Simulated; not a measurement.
# Se8La6, r2SCAN: a self-consistent calculation at fixed positions

Program: an electronic-structure code (development build), plane waves with its own PAW datasets. The cell matches entry 1539380 of the Crystallography Open Database, at 0.998 times its volume per atom.

## Input

Lengths are in Å, energies in eV and positions fractional. Keys for the starting density, mixing and convergence are left out.

```yaml
crystal:
  lattice:
    - [-4.520528, 4.520528, 4.520528]
    - [4.520528, -4.520528, 4.520528]
    - [4.520528, 4.520528, -4.520528]
  atoms:
    - { symbol: Se, position: [0.15, 0.15, 0.15] }
    - { symbol: Se, position: [0.85, 0.5, 0.0] }
    - { symbol: Se, position: [0.5, 0.0, 0.35] }
    - { symbol: Se, position: [0.0, 0.85, 0.5] }
    - { symbol: Se, position: [0.35, 0.5, 0.0] }
    - { symbol: Se, position: [0.65, 0.65, 0.65] }
    - { symbol: Se, position: [0.0, 0.35, 0.5] }
    - { symbol: Se, position: [0.5, 0.0, 0.85] }
    - { symbol: La, position: [0.25, 0.625, 0.375] }
    - { symbol: La, position: [0.375, 0.25, 0.625] }
    - { symbol: La, position: [0.75, 0.875, 0.125] }
    - { symbol: La, position: [0.125, 0.75, 0.875] }
    - { symbol: La, position: [0.625, 0.375, 0.25] }
    - { symbol: La, position: [0.875, 0.125, 0.75] }
kpoints:
  mp_grid: { grid: [3, 3, 3], shift: [0.5, 0.5, 0.5] }
magnetization:
  spin_polarized: false
scf:
  occupations: { method: cold, width: 0.0615 }
  lower_state_search: "off"
hamiltonian:
  pseudopotentials: { kind: paw }
  xc: r2scan
basis:
  ecutwfc: 500
```

## Result

- Free energy: -81445.2525 eV per cell, -5817.5180 eV per atom (its zero depends on the PAW datasets)
- Energy extrapolated to zero smearing: -81445.2509 eV per cell
- Valence electrons: 194
- k-points at the start of the run: 4
- Spin: not polarised

Electrons near each atom are the smooth valence density's integral over a sphere (radii in Å: Se 1.40, La 1.40). The spheres may overlap, only waves up to 11 Å⁻¹ are summed, and the values aren't ionic charges.

| Atom | Electrons |
|---|---|
| Se 1 | 15.18 |
| Se 2 | 15.18 |
| Se 3 | 15.18 |
| Se 4 | 15.18 |
| Se 5 | 15.18 |
| Se 6 | 15.18 |
| Se 7 | 15.18 |
| Se 8 | 15.18 |
| La 9 | 8.16 |
| La 10 | 8.16 |
| La 11 | 8.16 |
| La 12 | 8.16 |
| La 13 | 8.16 |
| La 14 | 8.16 |

Long-wave Fourier components of the smooth valence density, as its integral over the cell times exp(-iG·r), in electrons:

| h k l | d, Å | Re | Im |
|---|---|---|---|
| 0 1 1 | 3.691 | -21.5 | -8.34 |
| 0 1 -2 | 3.691 | -21.5 | -8.34 |
| 0 2 -1 | 3.691 | 21.5 | -8.34 |
| 1 0 1 | 3.691 | -21.5 | -8.34 |
| 1 0 -2 | 3.691 | 21.5 | 8.34 |
| 1 1 0 | 3.691 | -21.5 | -8.34 |
| 1 1 -2 | 3.691 | 21.5 | 8.34 |
| 1 -2 0 | 3.691 | -21.5 | -8.34 |
| 1 -2 1 | 3.691 | 21.5 | 8.34 |
| 2 0 -1 | 3.691 | -21.5 | 8.34 |
| 2 -1 0 | 3.691 | 21.5 | -8.34 |
| 2 -1 -1 | 3.691 | 21.5 | -8.34 |
| 0 0 2 | 3.196 | 22.8 | 0.00 |
| 0 2 0 | 3.196 | 22.8 | 0.00 |

This state isn't known to be the ground state.
